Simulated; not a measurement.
# PdSnAg2S4, PBEsol: a self-consistent calculation at fixed positions

Program: an electronic-structure code (development build), plane waves with its own PAW datasets. The cell is a known structure type with other elements put in, at an estimated volume. It was generated, and needn't be a real material.

## Input

Lengths are in Å, energies in eV and positions fractional. Keys for the starting density, mixing and convergence are left out.

```yaml
crystal:
  lattice:
    - [0.0, 5.767678, 0.0]
    - [5.767678, 0.0, 0.0]
    - [2.883839, 2.883839, -5.506424]
  atoms:
    - { symbol: Pd, position: [0.0, 0.0, 0.0] }
    - { symbol: Sn, position: [0.5, 0.5, 0.0] }
    - { symbol: Ag, position: [0.25, 0.75, 0.5] }
    - { symbol: Ag, position: [0.75, 0.25, 0.5] }
    - { symbol: S, position: [0.377, 0.377, 0.736] }
    - { symbol: S, position: [0.623, 0.113, 0.264] }
    - { symbol: S, position: [0.887, 0.887, 0.736] }
    - { symbol: S, position: [0.113, 0.623, 0.264] }
kpoints:
  mp_grid: { grid: [4, 4, 3], shift: [0.0, 0.0, 0.5] }
magnetization:
  spin_polarized: false
scf:
  occupations: { method: fermi_dirac, width: 0.0249 }
  lower_state_search: "off"
hamiltonian:
  pseudopotentials: { kind: paw }
  xc: pbesol
basis:
  ecutwfc: 420
```

## Result

- Free energy: -31441.3707 eV per cell, -3930.1713 eV per atom (its zero depends on the PAW datasets)
- Energy extrapolated to zero smearing: -31441.3646 eV per cell
- Valence electrons: 94
- k-points at the start of the run: 17
- Spin: not polarised

Electrons near each atom are the smooth valence density's integral over a sphere (radii in Å: Pd 1.40, Sn 1.40, Ag 1.40, S 1.32). The spheres may overlap, only waves up to 11 Å⁻¹ are summed, and the values aren't ionic charges.

| Atom | Electrons |
|---|---|
| Pd 1 | 17.18 |
| Sn 2 | 12.19 |
| Ag 3 | 18.24 |
| Ag 4 | 18.24 |
| S 5 | 5.34 |
| S 6 | 5.34 |
| S 7 | 5.34 |
| S 8 | 5.34 |

Long-wave Fourier components of the smooth valence density, as its integral over the cell times exp(-iG·r), in electrons:

| h k l | d, Å | Re | Im |
|---|---|---|---|
| 0 0 1 | 5.506 | -7.73 | 0.00 |
| 0 1 0 | 5.109 | 4.57 | 0.00 |
| 0 1 1 | 5.109 | 4.57 | 0.00 |
| 1 0 0 | 5.109 | 4.57 | 0.00 |
| 1 0 1 | 5.109 | 4.57 | 0.00 |
| 1 1 1 | 4.078 | -6.03 | 0.00 |
| 1 -1 0 | 4.078 | -6.04 | 0.00 |
| 1 1 0 | 3.277 | 47.7 | 11.8 |
| 1 1 2 | 3.277 | 47.8 | -11.8 |
| 1 -1 1 | 3.277 | 47.7 | 11.8 |
| 1 -1 -1 | 3.277 | 47.7 | -11.8 |
| 0 1 2 | 3.097 | 3.39 | 0.00 |
| 0 1 -1 | 3.097 | 3.40 | 0.00 |
| 1 0 2 | 3.097 | 3.39 | 0.00 |

This state isn't known to be the ground state.
